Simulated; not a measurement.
# EuCl, PBE: a self-consistent calculation at fixed positions

Program: an electronic-structure code (development build), plane waves with its own PAW datasets. The cell is a known structure type with other elements put in, then strained and with its atoms displaced. It was generated, and needn't be a real material.

## Input

Lengths are in Å, energies in eV and positions fractional. Keys for the starting density, mixing and convergence are left out.

```yaml
crystal:
  lattice:
    - [0.033266, 2.978642, 2.951645]
    - [3.115164, 0.0655, 2.919411]
    - [3.165442, 2.996685, 0.015223]
  atoms:
    - { symbol: Eu, position: [0.058853, 0.035768, 0.915319] }
    - { symbol: Cl, position: [0.484636, 0.562842, 0.47022] }
kpoints:
  mp_grid: { grid: [5, 5, 5], shift: [0.0, 0.0, 0.5] }
magnetization:
  spin_polarized: false
scf:
  occupations: { method: fermi_dirac }
  lower_state_search: "off"
hamiltonian:
  pseudopotentials: { kind: paw }
  xc: pbe
basis:
  ecutwfc: 420
```

## Result

- Free energy: -9842.2277 eV per cell, -4921.1139 eV per atom (its zero depends on the PAW datasets)
- Energy extrapolated to zero smearing: -9841.8140 eV per cell
- Valence electrons: 24
- k-points at the start of the run: 63
- Spin: not polarised

Electrons near each atom are the smooth valence density's integral over a sphere (radii in Å: Eu 1.40, Cl 1.28). The spheres may overlap, only waves up to 11 Å⁻¹ are summed, and the values aren't ionic charges.

| Atom | Electrons |
|---|---|
| Eu 1 | 14.81 |
| Cl 2 | 6.26 |

Long-wave Fourier components of the smooth valence density, as its integral over the cell times exp(-iG·r), in electrons:

| h k l | d, Å | Re | Im |
|---|---|---|---|
| 1 1 1 | 3.506 | 6.78 | -0.22 |
| 0 0 1 | 3.480 | 5.29 | 4.79 |
| 1 0 0 | 3.457 | 5.99 | -4.36 |
| 0 1 0 | 3.406 | 6.70 | -0.81 |
| 0 1 1 | 3.123 | 13.1 | 2.30 |
| 1 0 1 | 2.954 | 12.7 | 2.49 |
| 1 1 0 | 2.928 | 11.0 | -6.29 |
| 1 1 2 | 2.176 | 7.91 | 3.22 |
| 1 0 -1 | 2.142 | 5.88 | -5.37 |
| 1 2 1 | 2.129 | 7.83 | -2.70 |
| 1 -1 0 | 2.117 | 7.97 | -0.14 |
| 2 1 1 | 2.096 | 7.49 | -2.72 |
| 0 1 -1 | 2.063 | 5.87 | -5.17 |
| 0 1 2 | 1.876 | 2.53 | 4.02 |

This state isn't known to be the ground state.
